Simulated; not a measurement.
# LuFe2O4, PBE: a self-consistent calculation at fixed positions

Program: an electronic-structure code (development build), plane waves with its own PAW datasets. The cell is strained, with displaced atoms. It was generated, and needn't be a real material.

## Input

Lengths are in Å, energies in eV and positions fractional. Keys for the starting density, mixing and convergence are left out.

```yaml
crystal:
  lattice:
    - [3.458242, 0.004847, 0.000948]
    - [-1.724923, 2.998698, 0.005268]
    - [-0.000476, -1.984504, 8.469709]
  atoms:
    - { symbol: Lu, position: [0.005513, 0.037425, 0.001622] }
    - { symbol: Fe, position: [0.243745, 0.466753, 0.658526], spin: 4.0 }
    - { symbol: Fe, position: [0.72343, 0.552619, 0.374998], spin: -4.0 }
    - { symbol: O, position: [0.117239, 0.249338, 0.385219] }
    - { symbol: O, position: [0.88832, 0.711078, 0.606711] }
    - { symbol: O, position: [0.326267, 0.609644, 0.877431] }
    - { symbol: O, position: [0.708315, 0.436335, 0.119702] }
kpoints:
  mp_grid: { grid: [6, 6, 2], shift: [0.0, 0.0, 0.5] }
magnetization:
  spin_polarized: true
scf:
  occupations: { method: fermi_dirac, width: 0.0175 }
hamiltonian:
  pseudopotentials: { kind: paw }
  xc: pbe
basis:
  ecutwfc: 420
```

## Result

- Free energy: -25966.4071 eV per cell, -3709.4867 eV per atom (its zero depends on the PAW datasets)
- Energy extrapolated to zero smearing: -25966.4044 eV per cell
- Valence electrons: 81
- k-points at the start of the run: 36
- Spin: collinear
- Total spin moment of the cell: about -0.2 μB

Electrons near each atom are the smooth valence density's integral over a sphere (radii in Å: Lu 1.40, Fe 1.40, O 0.95). The spheres may overlap, only waves up to 11 Å⁻¹ are summed, and the values aren't ionic charges. The spin moments are the program's own, from other spheres that don't overlap.

| Atom | Electrons | Spin moment, μB |
|---|---|---|
| Lu 1 | 23.10 | 0.01 |
| Fe 2 | 15.84 | 3.27 |
| Fe 3 | 15.78 | -3.36 |
| O 4 | 5.70 | -0.26 |
| O 5 | 5.71 | 0.16 |
| O 6 | 5.78 | 0.12 |
| O 7 | 5.72 | -0.06 |

Long-wave Fourier components of the smooth valence density, as its integral over the cell times exp(-iG·r), in electrons:

| h k l | d, Å | Re | Im |
|---|---|---|---|
| 0 0 1 | 8.473 | 4.11 | 1.58 |
| 0 0 2 | 4.237 | 17.2 | 0.78 |
| 1 0 0 | 2.980 | 19.2 | -0.53 |
| 0 1 -1 | 2.979 | 29.8 | -2.39 |
| 1 -1 0 | 2.973 | 27.4 | 3.84 |
| 0 1 0 | 2.923 | -13.5 | -1.69 |
| 1 0 -1 | 2.918 | -8.45 | -2.75 |
| 1 -1 1 | 2.912 | -10.5 | 1.53 |
| 0 0 3 | 2.825 | 33.7 | -6.38 |
| 1 0 1 | 2.716 | 28.3 | -1.13 |
| 0 1 -2 | 2.710 | 21.1 | -3.29 |
| 1 -1 -1 | 2.709 | 23.4 | 7.81 |
| 0 1 1 | 2.589 | 19.5 | -6.18 |
| 1 0 -2 | 2.581 | 23.2 | 7.34 |

This state isn't known to be the ground state.
